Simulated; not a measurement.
# YB2, a composed functional: a self-consistent calculation at fixed positions

Program: an electronic-structure code (development build), plane waves with its own PAW datasets. The cell is a known structure type with other elements put in, at an estimated volume. It was generated, and needn't be a real material.

## Input

Lengths are in Å, energies in eV and positions fractional. Keys for the starting density, mixing and convergence are left out.

```yaml
crystal:
  lattice:
    - [1.672444, 2.896759, 0.0]
    - [-1.672444, 2.896759, 0.0]
    - [0.0, 0.0, 3.737781]
  atoms:
    - { symbol: "Y", position: [0.0, 0.0, 0.0] }
    - { symbol: B, position: [0.3333, 0.3334, 0.5] }
    - { symbol: B, position: [0.6666, 0.6667, 0.5] }
kpoints:
  mp_grid: { grid: [4, 4, 3], shift: [0, 0, 0] }
magnetization:
  spin_polarized: false
scf:
  occupations: { method: fermi_dirac }
hamiltonian:
  pseudopotentials: { kind: paw }
  xc: { preset: r2scan0, exx: 0.265 }
basis:
  ecutwfc: 500
```

## Result

The hybrid ran on the mesh above. Its free energy and density were then corrected to a 6×6×5 mesh, by adding the change that an r2SCAN run showed between the two meshes.

- Free energy: -4174.2081 eV per cell, -1391.4027 eV per atom (its zero depends on the PAW datasets)
- Valence electrons: 17
- k-points at the start of the run: 14
- Spin: not polarised

Electrons near each atom are the smooth valence density's integral over a sphere (radii in Å: Y 1.40, B 1.15). The spheres may overlap, only waves up to 11 Å⁻¹ are summed, and the values aren't ionic charges.

| Atom | Electrons |
|---|---|
| Y 1 | 9.10 |
| B 2 | 2.94 |
| B 3 | 2.94 |

Long-wave Fourier components of the smooth valence density, as its integral over the cell times exp(-iG·r), in electrons:

| h k l | d, Å | Re | Im |
|---|---|---|---|
| 0 0 1 | 3.738 | 2.90 | 0.00 |
| 1 1 0 | 2.897 | 3.70 | 0.00 |
| 0 1 0 | 2.897 | 3.68 | 0.00 |
| 1 0 0 | 2.897 | 3.68 | 0.00 |
| 1 1 1 | 2.290 | 4.43 | 0.00 |
| 1 1 -1 | 2.290 | 4.43 | 0.00 |
| 0 1 1 | 2.290 | 4.40 | 0.00 |
| 0 1 -1 | 2.290 | 4.40 | 0.00 |
| 1 0 1 | 2.290 | 4.40 | 0.00 |
| 1 0 -1 | 2.290 | 4.40 | 0.00 |
| 0 0 2 | 1.869 | 2.99 | 0.00 |
| 1 2 0 | 1.672 | 2.03 | 0.00 |
| 2 1 0 | 1.672 | 2.03 | 0.00 |
| 1 -1 0 | 1.672 | 2.04 | 0.00 |

This state isn't known to be the ground state.
